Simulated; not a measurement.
# Ag2BMg, a composed functional: a self-consistent calculation at fixed positions

Program: an electronic-structure code (development build), plane waves with its own PAW datasets. The cell is a known structure type with other elements put in, then strained and with its atoms displaced. It was generated, and needn't be a real material.

## Input

Lengths are in Å, energies in eV and positions fractional. Keys for the starting density, mixing and convergence are left out.

```yaml
crystal:
  lattice:
    - [0.007209, 3.028472, 3.102234]
    - [3.036725, 0.005788, 3.103655]
    - [3.045661, 3.03883, -0.003149]
  atoms:
    - { symbol: Ag, position: [0.20858, 0.28553, 0.23715] }
    - { symbol: Ag, position: [0.760616, 0.679737, 0.764589] }
    - { symbol: B, position: [0.080256, 0.939332, 0.03673] }
    - { symbol: Mg, position: [0.554555, 0.469098, 0.505794] }
kpoints:
  mp_grid: { grid: [5, 5, 5], shift: [0.0, 0.5, 0.5] }
magnetization:
  spin_polarized: false
scf:
  occupations: { method: fermi_dirac }
  lower_state_search: "off"
hamiltonian:
  pseudopotentials: { kind: paw }
  xc: { exchange: r2scan, correlation: pbe }
basis:
  ecutwfc: 500
```

## Result

- Free energy: -17287.0982 eV per cell, -4321.7745 eV per atom (its zero depends on the PAW datasets)
- Energy extrapolated to zero smearing: -17287.0794 eV per cell
- Valence electrons: 51
- k-points at the start of the run: 63
- Spin: not polarised

Electrons near each atom are the smooth valence density's integral over a sphere (radii in Å: Ag 1.40, B 1.15, Mg 1.40). The spheres may overlap, only waves up to 11 Å⁻¹ are summed, and the values aren't ionic charges.

| Atom | Electrons |
|---|---|
| Ag 1 | 18.33 |
| Ag 2 | 18.30 |
| B 3 | 2.39 |
| Mg 4 | 9.38 |

Long-wave Fourier components of the smooth valence density, as its integral over the cell times exp(-iG·r), in electrons:

| h k l | d, Å | Re | Im |
|---|---|---|---|
| 0 0 1 | 3.539 | -3.51 | -0.12 |
| 1 1 1 | 3.534 | -3.58 | 1.30 |
| 0 1 0 | 3.525 | -15.0 | -1.83 |
| 1 0 0 | 3.523 | -1.09 | 2.21 |
| 1 1 0 | 3.104 | -16.5 | -6.51 |
| 0 1 1 | 3.038 | -16.2 | -1.23 |
| 1 0 1 | 3.031 | -17.0 | -5.85 |
| 1 0 -1 | 2.172 | 24.6 | -0.06 |
| 1 2 1 | 2.171 | 22.7 | 5.23 |
| 0 1 -1 | 2.170 | 23.1 | 3.61 |
| 2 1 1 | 2.167 | 23.1 | 2.01 |
| 1 1 2 | 2.151 | 24.2 | 1.97 |
| 1 -1 0 | 2.140 | 21.4 | -3.61 |
| 1 1 -1 | 1.866 | -8.96 | -0.13 |

This state isn't known to be the ground state.
